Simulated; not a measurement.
# Yb2Au4Si4, PBE: a self-consistent calculation at fixed positions

Program: an electronic-structure code (development build), plane waves with its own PAW datasets. The cell is a known structure type with other elements put in, at an estimated volume. It was generated, and needn't be a real material.

## Input

Lengths are in Å, energies in eV and positions fractional. Keys for the starting density, mixing and convergence are left out.

```yaml
crystal:
  lattice:
    - [0.0, 4.26441969, 0.0]
    - [8.52883939, 0.0, 0.0]
    - [2.13220934, 2.13220934, -5.11359151]
  atoms:
    - { symbol: Yb, position: [0.0, 0.0, 0.0] }
    - { symbol: Yb, position: [0.0, 0.5, 0.0] }
    - { symbol: Au, position: [0.75, 0.125, 0.5] }
    - { symbol: Au, position: [0.75, 0.625, 0.5] }
    - { symbol: Au, position: [0.25, 0.375, 0.5] }
    - { symbol: Au, position: [0.25, 0.875, 0.5] }
    - { symbol: Si, position: [0.3312, 0.1656, 0.3376] }
    - { symbol: Si, position: [0.3312, 0.6656, 0.3376] }
    - { symbol: Si, position: [0.6688, 0.3344, 0.6624] }
    - { symbol: Si, position: [0.6688, 0.8344, 0.6624] }
kpoints:
  mp_grid: { grid: [5, 3, 4], shift: [0.0, 0.5, 0.5] }
magnetization:
  spin_polarized: true
scf:
  occupations: { method: methfessel_paxton, width: 0.0995 }
hamiltonian:
  pseudopotentials: { kind: paw }
  xc: pbe
basis:
  ecutwfc: 420
```

## Result

- Free energy: -82728.3619 eV per cell, -8272.8362 eV per atom (its zero depends on the PAW datasets)
- Energy extrapolated to zero smearing: -82728.3621 eV per cell
- Valence electrons: 140
- k-points at the start of the run: 30
- Spin: collinear, with every site's spin moment under 0.01 μB

Electrons near each atom are the smooth valence density's integral over a sphere (radii in Å: Yb 1.40, Au 1.40, Si 1.40). The spheres may overlap, only waves up to 11 Å⁻¹ are summed, and the values aren't ionic charges.

| Atom | Electrons |
|---|---|
| Yb 1 | 21.97 |
| Yb 2 | 21.97 |
| Au 3 | 18.50 |
| Au 4 | 18.50 |
| Au 5 | 18.50 |
| Au 6 | 18.50 |
| Si 7 | 4.17 |
| Si 8 | 4.17 |
| Si 9 | 4.17 |
| Si 10 | 4.17 |

Long-wave Fourier components of the smooth valence density, as its integral over the cell times exp(-iG·r), in electrons:

| h k l | d, Å | Re | Im |
|---|---|---|---|
| 0 0 1 | 5.114 | -27.6 | 0.00 |
| 0 2 0 | 3.936 | 33.8 | 0.00 |
| 1 0 0 | 3.936 | 33.8 | 0.00 |
| 1 0 1 | 3.936 | 33.8 | 0.00 |
| 0 2 1 | 3.936 | 33.8 | 0.00 |
| 1 2 1 | 3.015 | -9.63 | 0.00 |
| 1 -2 0 | 3.015 | -9.64 | 0.00 |
| 0 2 -1 | 2.663 | 33.2 | 0.00 |
| 1 0 2 | 2.663 | 33.2 | 0.00 |
| 1 0 -1 | 2.663 | 33.2 | 0.00 |
| 0 2 2 | 2.663 | 33.2 | 0.00 |
| 1 2 0 | 2.597 | 69.0 | 0.00 |
| 1 -2 1 | 2.597 | 69.0 | 0.00 |
| 1 2 2 | 2.597 | 69.0 | 0.00 |

This state isn't known to be the ground state.
